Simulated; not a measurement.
# Bi2Mg2Ba, LDA: a self-consistent calculation at fixed positions

Program: an electronic-structure code (development build), plane waves with its own PAW datasets. The cell is strained, with displaced atoms. It was generated, and needn't be a real material.

## Input

Lengths are in Å, energies in eV and positions fractional. Keys for the starting density, mixing and convergence are left out.

```yaml
crystal:
  lattice:
    - [2.344303, 4.284653, 0.065444]
    - [-2.343465, 4.284169, -0.014084]
    - [0.134509, 0.050154, 8.276288]
  atoms:
    - { symbol: Bi, position: [0.291491, 0.326346, 0.262838] }
    - { symbol: Bi, position: [0.749375, 0.628592, 0.755078] }
    - { symbol: Mg, position: [0.279977, 0.380055, 0.610161] }
    - { symbol: Mg, position: [0.669948, 0.675815, 0.379963] }
    - { symbol: Ba, position: [0.979391, 0.972229, 0.989311] }
kpoints:
  mp_grid: { grid: [5, 5, 2], shift: [0.5, 0.5, 0.0] }
magnetization:
  spin_polarized: false
scf:
  occupations: { method: fermi_dirac }
  lower_state_search: "off"
hamiltonian:
  pseudopotentials: { kind: paw }
  xc: lda
basis:
  ecutwfc: 420
```

## Result

- Free energy: -33756.8775 eV per cell, -6751.3755 eV per atom (its zero depends on the PAW datasets)
- Energy extrapolated to zero smearing: -33756.8768 eV per cell
- Valence electrons: 60
- k-points at the start of the run: 26
- Spin: not polarised

Electrons near each atom are the smooth valence density's integral over a sphere (radii in Å: Bi 1.40, Mg 1.40, Ba 1.40). The spheres may overlap, only waves up to 11 Å⁻¹ are summed, and the values aren't ionic charges.

| Atom | Electrons |
|---|---|
| Bi 1 | 13.07 |
| Bi 2 | 13.12 |
| Mg 3 | 9.00 |
| Mg 4 | 8.89 |
| Ba 5 | 7.38 |

Long-wave Fourier components of the smooth valence density, as the integral over the cell of the density times exp(-iG·r), in electrons:

| h k l | d, Å | Re | Im |
|---|---|---|---|
| 0 0 1 | 8.272 | -6.29 | 0.18 |
| 1 1 0 | 4.284 | -19.4 | 1.62 |
| 0 0 2 | 4.136 | -13.7 | 3.23 |
| 0 1 0 | 4.111 | -16.2 | 0.86 |
| 1 0 0 | 4.111 | -2.71 | 0.23 |
| 1 1 1 | 3.823 | 16.4 | 1.13 |
| 1 1 -1 | 3.786 | 6.51 | -0.49 |
| 1 0 1 | 3.734 | -1.12 | 7.04 |
| 0 1 -1 | 3.716 | 19.3 | 3.96 |
| 0 1 1 | 3.648 | 4.04 | -2.33 |
| 1 0 -1 | 3.631 | 17.9 | -1.82 |
| 1 1 2 | 2.994 | 24.7 | 0.78 |
| 1 0 2 | 2.968 | -7.41 | -2.81 |
| 1 1 -2 | 2.958 | 2.52 | 3.08 |

This state isn't known to be the ground state.
